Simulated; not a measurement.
# IrZr, revPBE with spin-orbit coupling: a self-consistent calculation at fixed positions

Program: an electronic-structure code (development build), plane waves with its own PAW datasets. The cell is a known structure type with other elements put in, at an estimated volume. It was generated, and needn't be a real material.

## Input

Lengths are in Å, energies in eV and positions fractional. Keys for the starting density, mixing and convergence are left out.

```yaml
crystal:
  lattice:
    - [0.0, 2.513488, 2.513488]
    - [2.513488, 0.0, 2.513488]
    - [2.513488, 2.513488, 0.0]
  atoms:
    - { symbol: Ir, position: [0.0, 0.0, 0.0] }
    - { symbol: Zr, position: [0.5, 0.5, 0.5] }
kpoints:
  mp_grid: { grid: [6, 6, 6], shift: [0.0, 0.0, 0.0] }
magnetization:
  noncollinear: true
  spin_orbit: true
scf:
  occupations: { method: fermi_dirac }
hamiltonian:
  pseudopotentials: { kind: paw_fr }
  xc: revpbe
basis:
  ecutwfc: 420
```

## Result

- Free energy: -16165.8361 eV per cell, -8082.9181 eV per atom (its zero depends on the PAW datasets)
- Energy extrapolated to zero smearing: -16165.8168 eV per cell
- Valence electrons: 29
- k-points at the start of the run: 16
- Spin: spinor wavefunctions, with every site's spin moment under 0.01 μB

Electrons near each atom are the smooth valence density's integral over a sphere (radii in Å: Ir 1.40, Zr 1.40). The spheres may overlap, only waves up to 11 Å⁻¹ are summed, and the values aren't ionic charges.

| Atom | Electrons |
|---|---|
| Ir 1 | 16.63 |
| Zr 2 | 10.82 |

Long-wave Fourier components of the smooth valence density, as its integral over the cell times exp(-iG·r), in electrons:

| h k l | d, Å | Re | Im |
|---|---|---|---|
| 0 0 1 | 2.902 | 3.95 | 0.00 |
| 0 1 0 | 2.902 | 3.95 | 0.00 |
| 1 0 0 | 2.902 | 3.95 | 0.00 |
| 1 1 1 | 2.902 | 3.95 | 0.00 |
| 0 1 1 | 2.514 | 12.9 | 0.00 |
| 1 0 1 | 2.514 | 12.9 | 0.00 |
| 1 1 0 | 2.514 | 12.9 | 0.00 |
| 0 1 -1 | 1.777 | 6.87 | 0.00 |
| 1 0 -1 | 1.777 | 6.87 | 0.00 |
| 1 1 2 | 1.777 | 6.87 | 0.00 |
| 1 2 1 | 1.777 | 6.87 | 0.00 |
| 1 -1 0 | 1.777 | 6.87 | 0.00 |
| 2 1 1 | 1.777 | 6.87 | 0.00 |
| 0 1 2 | 1.516 | 1.46 | 0.00 |

This state isn't known to be the ground state.
